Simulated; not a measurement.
# Fe8Ce4, PBE +U: a self-consistent calculation at fixed positions

Program: an electronic-structure code (development build), plane waves with its own PAW datasets. The cell matches entry 1540986 of the Crystallography Open Database, at 0.977 times its volume per atom.

## Input

Lengths are in Å, energies in eV and positions fractional. Keys for the starting density, mixing and convergence are left out.

```yaml
crystal:
  lattice:
    - [3.63240261, 7.26480522, 3.63240261]
    - [3.63240261, 0.0, 3.63240261]
    - [-3.63240261, 0.0, 3.63240261]
  atoms:
    - { symbol: Fe, position: [0.125, 0.625, 0.5], spin: 4.0 }
    - { symbol: Fe, position: [0.625, 0.625, 0.0], spin: 4.0 }
    - { symbol: Fe, position: [0.375, 0.625, 0.75], spin: 4.0 }
    - { symbol: Fe, position: [0.875, 0.625, 0.25], spin: 4.0 }
    - { symbol: Fe, position: [0.375, 0.625, 0.25], spin: 4.0 }
    - { symbol: Fe, position: [0.875, 0.625, 0.75], spin: 4.0 }
    - { symbol: Fe, position: [0.125, 0.125, 0.5], spin: 4.0 }
    - { symbol: Fe, position: [0.625, 0.125, 0.0], spin: 4.0 }
    - { symbol: Ce, position: [0.0, 0.0, 0.0], spin: 1.0 }
    - { symbol: Ce, position: [0.5, 0.0, 0.5], spin: 1.0 }
    - { symbol: Ce, position: [0.25, 0.25, 0.0], spin: 1.0 }
    - { symbol: Ce, position: [0.75, 0.25, 0.5], spin: 1.0 }
kpoints:
  mp_grid: { grid: [3, 4, 4], shift: [0.0, 0.0, 0.0] }
magnetization:
  spin_polarized: true
scf:
  occupations: { method: fermi_dirac }
hamiltonian:
  pseudopotentials: { kind: paw }
  xc: pbe
  hubbard:
    projectors: all-electron-ortho-atomic
    sites:
      - { species: Ce, l: f, u_eff: 2.74 }
      - { species: Fe, l: d, u_eff: 4.87 }
basis:
  ecutwfc: 420
```

## Result

- Free energy: -62117.4427 eV per cell, -5176.4536 eV per atom (its zero depends on the PAW datasets)
- Energy extrapolated to zero smearing: -62117.2840 eV per cell
- Valence electrons: 176
- k-points at the start of the run: 26 (the crystal's symmetry wasn't imposed)
- Spin: collinear
- Total spin moment of the cell: about 15.7 μB

Electrons near each atom are the smooth valence density's integral over a sphere (radii in Å: Fe 1.40, Ce 1.40). The spheres may overlap, only waves up to 11 Å⁻¹ are summed, and the values aren't ionic charges. The spin moments are the program's own, from other spheres that don't overlap.

| Atom | Electrons | Spin moment, μB |
|---|---|---|
| Fe 1 | 15.79 | 2.73 |
| Fe 2 | 15.82 | 2.68 |
| Fe 3 | 15.79 | 2.73 |
| Fe 4 | 15.79 | 2.73 |
| Fe 5 | 15.79 | 2.73 |
| Fe 6 | 15.79 | 2.73 |
| Fe 7 | 15.82 | 2.68 |
| Fe 8 | 15.79 | 2.73 |
| Ce 9 | 9.70 | -1.26 |
| Ce 10 | 9.70 | -1.26 |
| Ce 11 | 9.70 | -1.26 |
| Ce 12 | 9.70 | -1.26 |

Long-wave Fourier components of the smooth valence density, as its integral over the cell times exp(-iG·r), in electrons:

| h k l | d, Å | Re | Im |
|---|---|---|---|
| 0 1 0 | 4.194 | -23.3 | 23.3 |
| 1 0 1 | 4.194 | -23.4 | 23.4 |
| 1 0 -1 | 4.194 | -23.4 | 23.4 |
| 2 1 0 | 4.194 | -23.3 | -23.3 |
| 0 1 -1 | 3.249 | -0.02 | 0.02 |
| 0 1 1 | 3.249 | -0.02 | 0.02 |
| 2 1 1 | 3.249 | 0.03 | 0.03 |
| 2 1 -1 | 3.249 | 0.02 | 0.02 |
| 0 0 2 | 2.568 | 13.5 | 0.00 |
| 1 -1 1 | 2.568 | 13.4 | 0.00 |
| 1 -1 -1 | 2.568 | 13.4 | 0.00 |
| 2 2 0 | 2.568 | 13.4 | 0.00 |
| 3 1 1 | 2.568 | 13.4 | 0.00 |
| 3 1 -1 | 2.568 | 13.4 | 0.00 |

A later search on this cell and these settings reached a lower state, so the state above isn't the ground state. An open f shell has many self-consistent states, and a run often ends in a higher one.
